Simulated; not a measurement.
# Zn3Hg, r2SCAN: a self-consistent calculation at fixed positions

Program: an electronic-structure code (development build), plane waves with its own PAW datasets. The cell is a crystal's, with a point defect. It was generated, and needn't be a real material.

## Input

Lengths are in Å, energies in eV and positions fractional. Keys for the starting density, mixing and convergence are left out.

```yaml
crystal:
  lattice:
    - [6.663348, -0.05861, 0.007861]
    - [-0.029305, 3.376566, -0.012379]
    - [0.003931, -0.012379, 3.388567]
  atoms:
    - { symbol: Zn, position: [0.917494, 0.142024, 0.999394] }
    - { symbol: Zn, position: [0.522802, 0.966108, 0.064904] }
    - { symbol: Zn, position: [0.196644, 0.534029, 0.501437] }
    - { symbol: Hg, position: [0.745269, 0.421838, 0.536745] }
kpoints:
  mp_grid: { grid: [3, 5, 5], shift: [0.0, 0.0, 0.0] }
magnetization:
  spin_polarized: false
scf:
  occupations: { method: cold, width: 0.0646 }
  lower_state_search: "off"
hamiltonian:
  pseudopotentials: { kind: paw }
  xc: r2scan
basis:
  ecutwfc: 500
```

## Result

- Free energy: -23801.9623 eV per cell, -5950.4906 eV per atom (its zero depends on the PAW datasets)
- Energy extrapolated to zero smearing: -23801.9621 eV per cell
- Valence electrons: 56
- k-points at the start of the run: 38
- Spin: not polarised

Electrons near each atom are the smooth valence density's integral over a sphere (radii in Å: Zn 1.40, Hg 1.40). The spheres may overlap, only waves up to 11 Å⁻¹ are summed, and the values aren't ionic charges.

| Atom | Electrons |
|---|---|
| Zn 1 | 11.72 |
| Zn 2 | 11.08 |
| Zn 3 | 10.91 |
| Hg 4 | 18.97 |

Long-wave Fourier components of the smooth valence density, as its integral over the cell times exp(-iG·r), in electrons:

| h k l | d, Å | Re | Im |
|---|---|---|---|
| 1 0 0 | 6.663 | 1.75 | 14.6 |
| 0 0 1 | 3.389 | -5.11 | -0.31 |
| 0 1 0 | 3.376 | -6.44 | -9.67 |
| 2 0 0 | 3.331 | -7.46 | -1.18 |
| 1 -1 0 | 3.033 | -16.7 | 7.31 |
| 1 0 1 | 3.023 | -5.11 | 4.35 |
| 1 0 -1 | 3.018 | -0.41 | -2.24 |
| 1 1 0 | 2.991 | 4.65 | -6.15 |
| 0 1 -1 | 2.400 | 25.2 | 3.66 |
| 2 -1 0 | 2.392 | 17.4 | 4.78 |
| 0 1 1 | 2.383 | 28.4 | -6.14 |
| 2 0 1 | 2.378 | 24.6 | 4.37 |
| 2 0 -1 | 2.373 | 25.9 | 14.5 |
| 2 1 0 | 2.351 | 29.0 | 8.74 |

This state isn't known to be the ground state.
